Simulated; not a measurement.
# Ti2O4, r2SCAN with spin-orbit coupling: a self-consistent calculation at fixed positions

Program: an electronic-structure code (development build), plane waves with its own PAW datasets. The cell is strained, with displaced atoms. It was generated, and needn't be a real material.

## Input

Lengths are in Å, energies in eV and positions fractional. Keys for the starting density, mixing and convergence are left out.

```yaml
crystal:
  lattice:
    - [-1.85521464, 1.95302673, 4.78532379]
    - [1.9155272, -1.86838009, 4.77565157]
    - [1.86414687, 1.87731232, -4.75167876]
  atoms:
    - { symbol: Ti, position: [0.99955871, 0.99527608, 0.02339591], spin: 1, spin_axis: [0.34277, 0.34519, -0.8737] }
    - { symbol: Ti, position: [0.77019206, 0.28737661, 0.53370136], spin: 1, spin_axis: [0.34277, 0.34519, -0.8737] }
    - { symbol: O, position: [0.15010573, 0.16760413, 0.98488655] }
    - { symbol: O, position: [0.93505551, 0.43101762, 0.50430473] }
    - { symbol: O, position: [0.59423794, 0.07676842, 0.50259094] }
    - { symbol: O, position: [0.82976118, 0.80311244, 0.98425515] }
kpoints:
  mp_grid: { grid: [5, 5, 7], shift: [0.5, 0.5, 0.0] }
magnetization:
  noncollinear: true
  spin_orbit: true
scf:
  occupations: { method: gaussian, width: 0.0122 }
hamiltonian:
  pseudopotentials: { kind: paw_fr }
  xc: r2scan
basis:
  ecutwfc: 500
```

## Result

- Free energy: -7283.2058 eV per cell, -1213.8676 eV per atom (its zero depends on the PAW datasets)
- Energy extrapolated to zero smearing: -7283.2058 eV per cell
- Valence electrons: 48
- k-points at the start of the run: 175
- Spin: spinor wavefunctions, with every site's spin moment under 0.01 μB

Electrons near each atom are the smooth valence density's integral over a sphere (radii in Å: Ti 1.40, O 0.95). The spheres may overlap, only waves up to 11 Å⁻¹ are summed, and the values aren't ionic charges.

| Atom | Electrons |
|---|---|
| Ti 1 | 13.44 |
| Ti 2 | 13.32 |
| O 3 | 5.85 |
| O 4 | 6.06 |
| O 5 | 5.86 |
| O 6 | 6.15 |

Long-wave Fourier components of the smooth valence density, as its integral over the cell times exp(-iG·r), in electrons:

| h k l | d, Å | Re | Im |
|---|---|---|---|
| 1 1 -1 | 4.780 | 0.21 | 1.98 |
| 1 0 0 | 3.577 | 14.9 | 13.1 |
| 0 1 -1 | 3.534 | 12.2 | 13.8 |
| 0 1 0 | 3.530 | 10.1 | -11.6 |
| 1 0 -1 | 3.500 | 13.5 | -11.7 |
| 0 0 1 | 2.696 | 0.04 | 1.42 |
| 1 -1 0 | 2.684 | -0.02 | -0.56 |
| 2 1 -1 | 2.471 | -2.14 | 2.09 |
| 1 2 -1 | 2.451 | -0.37 | -1.97 |
| 1 2 -2 | 2.429 | -2.39 | 3.49 |
| 2 1 -2 | 2.421 | -2.93 | 0.14 |
| 2 2 -2 | 2.390 | 5.35 | 0.46 |
| 1 1 0 | 2.370 | 2.94 | -2.05 |
| 2 0 -1 | 2.344 | 4.41 | 1.22 |

This state isn't known to be the ground state.
